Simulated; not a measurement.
# Ag6Se4Rb2, a composed functional: a self-consistent calculation at fixed positions

Program: an electronic-structure code (development build), plane waves with its own PAW datasets. The cell is strained, with displaced atoms. It was generated, and needn't be a real material.

## Input

Lengths are in Å, energies in eV and positions fractional. Keys for the starting density, mixing and convergence are left out.

```yaml
crystal:
  lattice:
    - [-0.120789, 4.459608, -0.093879]
    - [8.2092, -2.458033, 0.01787]
    - [3.541381, 0.074016, -7.996953]
  atoms:
    - { symbol: Ag, position: [0.075454, 0.125224, 0.623156] }
    - { symbol: Ag, position: [0.867658, 0.894314, 0.348895] }
    - { symbol: Se, position: [0.551369, 0.068087, 0.777017] }
    - { symbol: Se, position: [0.516289, 0.978675, 0.223274] }
    - { symbol: Ag, position: [0.567264, 0.140863, 0.352996] }
    - { symbol: Ag, position: [0.481187, 0.783234, 0.629689] }
    - { symbol: Ag, position: [0.70924, 0.365089, 0.546936] }
    - { symbol: Ag, position: [0.323653, 0.649978, 0.419978] }
    - { symbol: Se, position: [0.201799, 0.418615, 0.273601] }
    - { symbol: Se, position: [0.779276, 0.602724, 0.695074] }
    - { symbol: Rb, position: [0.111235, 0.283702, 0.934793] }
    - { symbol: Rb, position: [0.837308, 0.719789, 0.04353] }
kpoints:
  mp_grid: { grid: [4, 3, 3], shift: [0.5, 0.5, 0.0] }
magnetization:
  spin_polarized: false
scf:
  occupations: { method: fermi_dirac }
  lower_state_search: "off"
hamiltonian:
  pseudopotentials: { kind: paw }
  xc: { exchange: rpw86, correlation: pbe }
basis:
  ecutwfc: 420
```

## Result

- Free energy: -74437.5299 eV per cell, -6203.1275 eV per atom (its zero depends on the PAW datasets)
- Energy extrapolated to zero smearing: -74437.5288 eV per cell
- Valence electrons: 196
- k-points at the start of the run: 18
- Spin: not polarised

Electrons near each atom are the smooth valence density's integral over a sphere (radii in Å: Ag 1.40, Se 1.40, Rb 1.40). The spheres may overlap, only waves up to 11 Å⁻¹ are summed, and the values aren't ionic charges.

| Atom | Electrons |
|---|---|
| Ag 1 | 18.10 |
| Ag 2 | 18.53 |
| Se 3 | 15.14 |
| Se 4 | 16.05 |
| Ag 5 | 18.40 |
| Ag 6 | 18.28 |
| Ag 7 | 18.11 |
| Ag 8 | 18.23 |
| Se 9 | 14.93 |
| Se 10 | 15.15 |
| Rb 11 | 7.49 |
| Rb 12 | 7.47 |

Long-wave Fourier components of the smooth valence density, as its integral over the cell times exp(-iG·r), in electrons:

| h k l | d, Å | Re | Im |
|---|---|---|---|
| 0 0 1 | 7.979 | -66.2 | -6.37 |
| 0 1 0 | 7.426 | 19.4 | 0.51 |
| 0 1 1 | 7.067 | 4.09 | -10.0 |
| 0 1 -1 | 4.581 | 0.54 | 3.29 |
| 1 -1 0 | 4.346 | -14.7 | 20.0 |
| 0 1 2 | 4.330 | -19.8 | 8.21 |
| 1 0 0 | 4.187 | -27.3 | 16.8 |
| 0 2 1 | 4.062 | 35.2 | -9.88 |
| 0 0 2 | 3.989 | -26.6 | -0.24 |
| 1 0 1 | 3.971 | -0.96 | -3.12 |
| 1 -1 -1 | 3.948 | -11.2 | -15.3 |
| 0 2 0 | 3.713 | 1.34 | -15.3 |
| 1 -1 1 | 3.697 | 23.1 | 1.35 |
| 0 2 2 | 3.534 | -35.0 | 15.8 |

This state isn't known to be the ground state.
